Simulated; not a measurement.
# Te, a composed functional: a self-consistent calculation at fixed positions

Program: an electronic-structure code (development build), plane waves with its own PAW datasets. The system is an isolated atom, molecule or cluster in a periodic box.

## Input

Lengths are in Å, energies in eV and positions fractional. Keys for the starting density, mixing and convergence are left out.

```yaml
crystal:
  lattice:
    - [9.193006, 0.0, 0.0]
    - [0.0, 10.133111, 0.0]
    - [0.0, 0.0, 9.730224]
  atoms:
    - { symbol: Te, position: [0.095944, 0.385399, 0.328691] }
kpoints:
  mp_grid: { grid: [1, 1, 1], shift: [0.0, 0.0, 0.0] }
magnetization:
  spin_polarized: false
scf:
  occupations: { method: cold, width: 0.01 }
  lower_state_search: "off"
hamiltonian:
  pseudopotentials: { kind: paw }
  xc: { exchange: { rpbe: 0.54, pbe: 0.46 }, correlation: vwn5 }
basis:
  ecutwfc: 420
```

## Result

- Free energy: -7042.5458 eV per cell, -7042.5458 eV per atom (its zero depends on the PAW datasets)
- Energy extrapolated to zero smearing: -7042.5434 eV per cell
- Valence electrons: 16
- k-points at the start of the run: 1
- Spin: not polarised

Electrons near each atom are the smooth valence density's integral over a sphere (radii in Å: Te 1.40). The spheres may overlap, only waves up to 11 Å⁻¹ are summed, and the values aren't ionic charges.

| Atom | Electrons |
|---|---|
| Te 1 | 13.81 |

Long-wave Fourier components of the smooth valence density, as its integral over the cell times exp(-iG·r), in electrons:

| h k l | d, Å | Re | Im |
|---|---|---|---|
| 0 1 0 | 10.133 | -11.3 | -9.94 |
| 0 0 1 | 9.730 | -7.12 | -13.2 |
| 1 0 0 | 9.193 | 12.3 | -8.44 |
| 0 1 1 | 7.018 | -3.17 | 13.8 |
| 0 1 -1 | 7.018 | 13.3 | -4.95 |
| 1 1 0 | 6.809 | -14.0 | -1.65 |
| 1 -1 0 | 6.809 | -3.46 | 13.7 |
| 1 0 1 | 6.682 | -12.5 | -6.40 |
| 1 0 -1 | 6.682 | 1.52 | 13.9 |
| 1 1 1 | 5.579 | 4.90 | 12.4 |
| 1 1 -1 | 5.579 | 7.64 | -10.9 |
| 1 -1 1 | 5.579 | 12.9 | -3.25 |
| 1 -1 -1 | 5.579 | -9.80 | -8.99 |
| 0 2 0 | 5.067 | 1.67 | 12.7 |

This state isn't known to be the ground state.
